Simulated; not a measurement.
# SnAs2N2H4, PBE: a self-consistent calculation at fixed positions

Program: an electronic-structure code (development build), plane waves with its own PAW datasets. The cell is a known structure type with other elements put in, at an estimated volume. It was generated, and needn't be a real material.

## Input

Lengths are in Å, energies in eV and positions fractional. Keys for the starting density, mixing and convergence are left out.

```yaml
crystal:
  lattice:
    - [0.0, 3.456943, 0.0]
    - [5.68921, -1.728472, 0.0]
    - [1.452654, 0.0, -5.163505]
  atoms:
    - { symbol: Sn, position: [0.0, 0.0, 0.0] }
    - { symbol: As, position: [0.8812, 0.7624, 0.7537] }
    - { symbol: As, position: [0.1188, 0.2376, 0.2463] }
    - { symbol: "N", position: [0.6067, 0.2134, 0.7706] }
    - { symbol: "N", position: [0.3933, 0.7866, 0.2294] }
    - { symbol: H, position: [0.61, 0.22, 0.566] }
    - { symbol: H, position: [0.39, 0.78, 0.434] }
    - { symbol: H, position: [0.701, 0.402, 0.7762] }
    - { symbol: H, position: [0.299, 0.598, 0.2238] }
kpoints:
  mp_grid: { grid: [6, 4, 4], shift: [0.0, 0.5, 0.0] }
magnetization:
  spin_polarized: false
scf:
  occupations: { method: fermi_dirac }
  lower_state_search: "off"
hamiltonian:
  pseudopotentials: { kind: paw }
  xc: pbe
basis:
  ecutwfc: 420
```

## Result

- Free energy: -16561.9499 eV per cell, -1840.2167 eV per atom (its zero depends on the PAW datasets)
- Energy extrapolated to zero smearing: -16561.9071 eV per cell
- Valence electrons: 58
- k-points at the start of the run: 48
- Spin: not polarised

Electrons near each atom are the smooth valence density's integral over a sphere (radii in Å: Sn 1.40, As 1.40, N 1.02, H 0.66). The spheres may overlap, only waves up to 11 Å⁻¹ are summed, and the values aren't ionic charges.

| Atom | Electrons |
|---|---|
| Sn 1 | 13.10 |
| As 2 | 14.22 |
| As 3 | 14.22 |
| N 4 | 5.16 |
| N 5 | 5.16 |
| H 6 | 0.85 |
| H 7 | 0.85 |
| H 8 | 0.88 |
| H 9 | 0.88 |

Long-wave Fourier components of the smooth valence density, as its integral over the cell times exp(-iG·r), in electrons:

| h k l | d, Å | Re | Im |
|---|---|---|---|
| 0 1 0 | 5.477 | 14.6 | 0.00 |
| 0 0 1 | 5.163 | 11.8 | 0.00 |
| 0 1 1 | 4.398 | -4.32 | 0.00 |
| 0 1 -1 | 3.333 | 21.7 | 0.00 |
| 1 -1 0 | 3.297 | 17.3 | 0.00 |
| 1 0 0 | 3.297 | 17.3 | 0.00 |
| 1 0 1 | 2.887 | -10.5 | 0.00 |
| 1 -1 -1 | 2.887 | -10.5 | 0.00 |
| 0 2 1 | 2.747 | 6.35 | 0.00 |
| 0 2 0 | 2.738 | -17.4 | 0.00 |
| 1 0 -1 | 2.681 | 25.4 | 0.00 |
| 1 -1 1 | 2.681 | 25.4 | 0.00 |
| 0 1 2 | 2.626 | 5.48 | 0.00 |
| 0 0 2 | 2.582 | -17.1 | 0.00 |

This state isn't known to be the ground state.
